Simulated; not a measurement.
# O4H2Be2, PBE: a self-consistent calculation at fixed positions

Program: an electronic-structure code (development build), plane waves with its own PAW datasets. The cell is a known structure type with other elements put in, then strained and with its atoms displaced. It was generated, and needn't be a real material.

## Input

Lengths are in Å, energies in eV and positions fractional. Keys for the starting density, mixing and convergence are left out.

```yaml
crystal:
  lattice:
    - [4.750814, 0.02886, -0.051961]
    - [0.025656, 4.371073, -0.051289]
    - [-0.031594, -0.035081, 2.886686]
  atoms:
    - { symbol: O, position: [0.613659, 0.985839, 0.962203] }
    - { symbol: O, position: [0.123843, 0.025489, 0.507738] }
    - { symbol: H, position: [0.467954, 0.201613, 0.009131] }
    - { symbol: H, position: [0.991096, 0.832835, 0.473837] }
    - { symbol: Be, position: [0.014287, 0.2384, 0.017379] }
    - { symbol: Be, position: [0.500885, 0.750649, 0.51582] }
    - { symbol: O, position: [0.310788, 0.491901, 0.010271] }
    - { symbol: O, position: [0.801912, 0.514498, 0.53813] }
kpoints:
  mp_grid: { grid: [4, 4, 6], shift: [0.5, 0.5, 0.0] }
magnetization:
  spin_polarized: false
scf:
  occupations: { method: methfessel_paxton, width: 0.0713 }
  lower_state_search: "off"
hamiltonian:
  pseudopotentials: { kind: paw }
  xc: pbe
basis:
  ecutwfc: 420
```

## Result

- Free energy: -2485.2370 eV per cell, -310.6546 eV per atom (its zero depends on the PAW datasets)
- Energy extrapolated to zero smearing: -2485.2364 eV per cell
- Valence electrons: 30
- k-points at the start of the run: 48
- Spin: not polarised

Electrons near each atom are the smooth valence density's integral over a sphere (radii in Å: O 0.95, H 0.66, Be 1.31). The spheres may overlap, only waves up to 11 Å⁻¹ are summed, and the values aren't ionic charges.

| Atom | Electrons |
|---|---|
| O 1 | 5.67 |
| O 2 | 5.79 |
| H 3 | 0.72 |
| H 4 | 0.86 |
| Be 5 | 2.51 |
| Be 6 | 2.62 |
| O 7 | 5.50 |
| O 8 | 5.45 |

Long-wave Fourier components of the smooth valence density, as its integral over the cell times exp(-iG·r), in electrons:

| h k l | d, Å | Re | Im |
|---|---|---|---|
| 1 0 0 | 4.750 | -0.52 | -0.36 |
| 0 1 0 | 4.370 | 0.67 | -0.22 |
| 1 1 0 | 3.235 | -1.44 | -1.02 |
| 1 -1 0 | 3.197 | 1.81 | 0.43 |
| 0 0 1 | 2.886 | -0.03 | 1.89 |
| 1 0 -1 | 2.490 | -7.02 | -1.77 |
| 1 0 1 | 2.443 | -9.97 | -2.30 |
| 0 1 -1 | 2.435 | -0.12 | -1.10 |
| 0 1 1 | 2.382 | -0.43 | -0.27 |
| 2 0 0 | 2.375 | -3.79 | -2.62 |
| 1 1 -1 | 2.189 | -3.31 | 11.7 |
| 0 2 0 | 2.185 | 12.4 | -0.66 |
| 1 -1 1 | 2.145 | -2.64 | 9.39 |
| 1 -1 -1 | 2.139 | -3.41 | 10.8 |

This state isn't known to be the ground state.
